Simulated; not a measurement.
# Er2S3Tl2, r2SCAN: a self-consistent calculation at fixed positions

Program: an electronic-structure code (development build), plane waves with its own PAW datasets. The cell is a crystal's, with a point defect. It was generated, and needn't be a real material.

## Input

Lengths are in Å, energies in eV and positions fractional. Keys for the starting density, mixing and convergence are left out.

```yaml
crystal:
  lattice:
    - [5.860502, 3.432661, 0.096606]
    - [-1.983521, 3.484656, 0.001938]
    - [-1.878982, 1.226136, 7.326162]
  atoms:
    - { symbol: Er, position: [0.984816, 0.979655, 0.008962] }
    - { symbol: Er, position: [0.485271, 0.504611, 0.021429] }
    - { symbol: S, position: [0.129301, 0.592792, 0.795984] }
    - { symbol: S, position: [0.355562, 0.887331, 0.206101] }
    - { symbol: S, position: [0.890768, 0.348711, 0.228628] }
    - { symbol: Tl, position: [0.251151, 0.188, 0.510174] }
    - { symbol: Tl, position: [0.759831, 0.752667, 0.500143] }
kpoints:
  mp_grid: { grid: [3, 5, 3], shift: [0.5, 0.5, 0.0] }
magnetization:
  spin_polarized: false
scf:
  occupations: { method: fermi_dirac }
  lower_state_search: standard
hamiltonian:
  pseudopotentials: { kind: paw }
  xc: r2scan
basis:
  ecutwfc: 500
```

## Result

- Free energy: -49837.0662 eV per cell, -7119.5809 eV per atom (its zero depends on the PAW datasets)
- Energy extrapolated to zero smearing: -49836.6642 eV per cell
- Valence electrons: 88
- k-points at the start of the run: 23
- Spin: not polarised

Electrons near each atom are the smooth valence density's integral over a sphere (radii in Å: Er 1.40, S 1.32, Tl 1.40). The spheres may overlap, only waves up to 11 Å⁻¹ are summed, and the values aren't ionic charges.

| Atom | Electrons |
|---|---|
| Er 1 | 19.99 |
| Er 2 | 19.99 |
| S 3 | 5.37 |
| S 4 | 5.43 |
| S 5 | 5.37 |
| Tl 6 | 11.19 |
| Tl 7 | 11.17 |

Long-wave Fourier components of the smooth valence density, as its integral over the cell times exp(-iG·r), in electrons:

| h k l | d, Å | Re | Im |
|---|---|---|---|
| 0 0 1 | 7.339 | 20.8 | -8.42 |
| 1 0 0 | 6.739 | 5.03 | -4.67 |
| 1 0 -1 | 5.304 | -2.96 | -5.41 |
| 1 0 1 | 4.681 | 3.33 | 2.10 |
| 0 1 1 | 3.868 | -5.83 | 0.69 |
| 0 1 0 | 3.867 | 0.76 | 4.71 |
| 0 0 2 | 3.670 | 38.9 | -8.32 |
| 1 1 0 | 3.421 | 15.6 | -1.17 |
| 1 0 -2 | 3.406 | -1.16 | -1.82 |
| 1 -1 -1 | 3.386 | 13.7 | 4.22 |
| 2 0 0 | 3.369 | 14.8 | 9.98 |
| 1 1 1 | 3.325 | 36.4 | 1.92 |
| 1 -1 0 | 3.291 | 36.1 | -1.06 |
| 2 0 -1 | 3.218 | 35.2 | 8.41 |

This state isn't known to be the ground state.
